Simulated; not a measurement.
# Fe2As2Te2, ωPBEh: a self-consistent calculation at fixed positions

Program: an electronic-structure code (development build), plane waves with its own PAW datasets. The cell is a known structure type with other elements put in, at an estimated volume. It was generated, and needn't be a real material.

## Input

Lengths are in Å, energies in eV and positions fractional. Keys for the starting density, mixing and convergence are left out.

```yaml
crystal:
  lattice:
    - [0.0, 5.127277, 0.0]
    - [3.490076, 0.0, 0.0]
    - [1.745038, 2.563638, -6.248536]
  atoms:
    - { symbol: Fe, position: [0.11847, 0.61847, 0.76306], spin: 4.0 }
    - { symbol: Fe, position: [0.88153, 0.38153, 0.23694], spin: 4.0 }
    - { symbol: As, position: [0.25672, 0.0, 0.0] }
    - { symbol: As, position: [0.74328, 0.0, 0.0] }
    - { symbol: Te, position: [0.29073, 0.29073, 0.41854] }
    - { symbol: Te, position: [0.70927, 0.70927, 0.58146] }
kpoints:
  mp_grid: { grid: [2, 3, 2], shift: [0, 0, 0] }
magnetization:
  spin_polarized: true
scf:
  occupations: { method: fermi_dirac }
hamiltonian:
  pseudopotentials: { kind: paw }
  xc: wpbeh
basis:
  ecutwfc: 420
```

## Result

The hybrid ran on the mesh above. Its free energy and density were then corrected to a 4×5×3 mesh, by adding the change that a PBE run showed between the two meshes.

- Free energy: -32634.2999 eV per cell, -5439.0500 eV per atom (its zero depends on the PAW datasets)
- Valence electrons: 94
- Spin: collinear
- Total spin moment of the cell: about 0.0 μB

Electrons near each atom are the smooth valence density's integral over a sphere (radii in Å: Fe 1.40, As 1.40, Te 1.40). The spheres may overlap, only waves up to 11 Å⁻¹ are summed, and the values aren't ionic charges. The spin moments are the program's own, from other spheres that don't overlap.

| Atom | Electrons | Spin moment, μB |
|---|---|---|
| Fe 1 | 15.44 | 3.23 |
| Fe 2 | 15.44 | -3.23 |
| As 3 | 14.14 | 0.00 |
| As 4 | 14.14 | 0.00 |
| Te 5 | 14.13 | -0.05 |
| Te 6 | 14.13 | 0.05 |

Long-wave Fourier components of the smooth valence density, as the integral over the cell of the density times exp(-iG·r), in electrons:

| h k l | d, Å | Re | Im |
|---|---|---|---|
| 0 0 1 | 6.248 | 5.16 | 0.00 |
| 1 0 0 | 4.744 | 12.8 | 0.00 |
| 1 0 1 | 4.744 | 12.8 | 0.00 |
| 0 1 0 | 3.361 | -1.47 | 0.00 |
| 0 1 1 | 3.361 | -1.46 | 0.00 |
| 1 0 2 | 3.233 | -1.60 | 0.00 |
| 1 0 -1 | 3.233 | -1.60 | 0.00 |
| 0 0 2 | 3.124 | 7.61 | 0.00 |
| 1 1 1 | 2.885 | -4.87 | 0.00 |
| 1 -1 0 | 2.885 | -4.87 | 0.00 |
| 0 1 2 | 2.675 | 43.2 | 0.00 |
| 0 1 -1 | 2.675 | 43.2 | 0.00 |
| 1 1 2 | 2.619 | -16.9 | 0.00 |
| 1 1 0 | 2.619 | -16.8 | 0.00 |

This state isn't known to be the ground state. The atoms' spin moments are those before the correction to the finer mesh.
